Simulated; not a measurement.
# Cd2, PBEsol: a self-consistent calculation at fixed positions

Program: an electronic-structure code (development build), plane waves with its own PAW datasets. The system is an isolated atom, molecule or cluster in a periodic box.

## Input

Lengths are in Å, energies in eV and positions fractional. Keys for the starting density, mixing and convergence are left out.

```yaml
crystal:
  lattice:
    - [10.934003, 0.0, 0.0]
    - [0.0, 13.608416, 0.0]
    - [0.0, 0.0, 10.357987]
  atoms:
    - { symbol: Cd, position: [0.30904, 0.264983, 0.50202] }
    - { symbol: Cd, position: [0.19953, 0.071388, 0.680411] }
kpoints:
  mp_grid: { grid: [1, 1, 1], shift: [0.0, 0.0, 0.0] }
magnetization:
  spin_polarized: false
scf:
  occupations: { method: fermi_dirac, width: 0.0789 }
  lower_state_search: "off"
hamiltonian:
  pseudopotentials: { kind: paw }
  xc: pbesol
basis:
  ecutwfc: 420
```

## Result

- Free energy: -16365.8471 eV per cell, -8182.9235 eV per atom (its zero depends on the PAW datasets)
- Energy extrapolated to zero smearing: -16365.8471 eV per cell
- Valence electrons: 40
- k-points at the start of the run: 1
- Spin: not polarised

Electrons near each atom are the smooth valence density's integral over a sphere (radii in Å: Cd 1.40). The spheres may overlap, only waves up to 11 Å⁻¹ are summed, and the values aren't ionic charges.

| Atom | Electrons |
|---|---|
| Cd 1 | 18.61 |
| Cd 2 | 18.61 |

Long-wave Fourier components of the smooth valence density, as its integral over the cell times exp(-iG·r), in electrons:

| h k l | d, Å | Re | Im |
|---|---|---|---|
| 0 1 0 | 13.608 | 15.8 | -27.9 |
| 1 0 0 | 10.934 | -0.98 | -36.3 |
| 0 0 1 | 10.358 | -27.4 | 17.7 |
| 1 1 0 | 8.524 | -19.3 | -10.2 |
| 1 -1 0 | 8.524 | 31.2 | -18.8 |
| 0 1 1 | 8.242 | 2.22 | 37.5 |
| 0 1 -1 | 8.242 | -13.0 | 6.83 |
| 1 0 1 | 7.520 | 20.5 | 30.0 |
| 1 0 -1 | 7.520 | -11.9 | 19.6 |
| 0 2 0 | 6.804 | -6.55 | -10.9 |
| 1 1 1 | 6.582 | 33.5 | -2.89 |
| 1 1 -1 | 6.582 | 1.03 | 1.83 |
| 1 -1 1 | 6.582 | -10.9 | 22.2 |
| 1 -1 -1 | 6.582 | -34.8 | -1.12 |

This state isn't known to be the ground state.
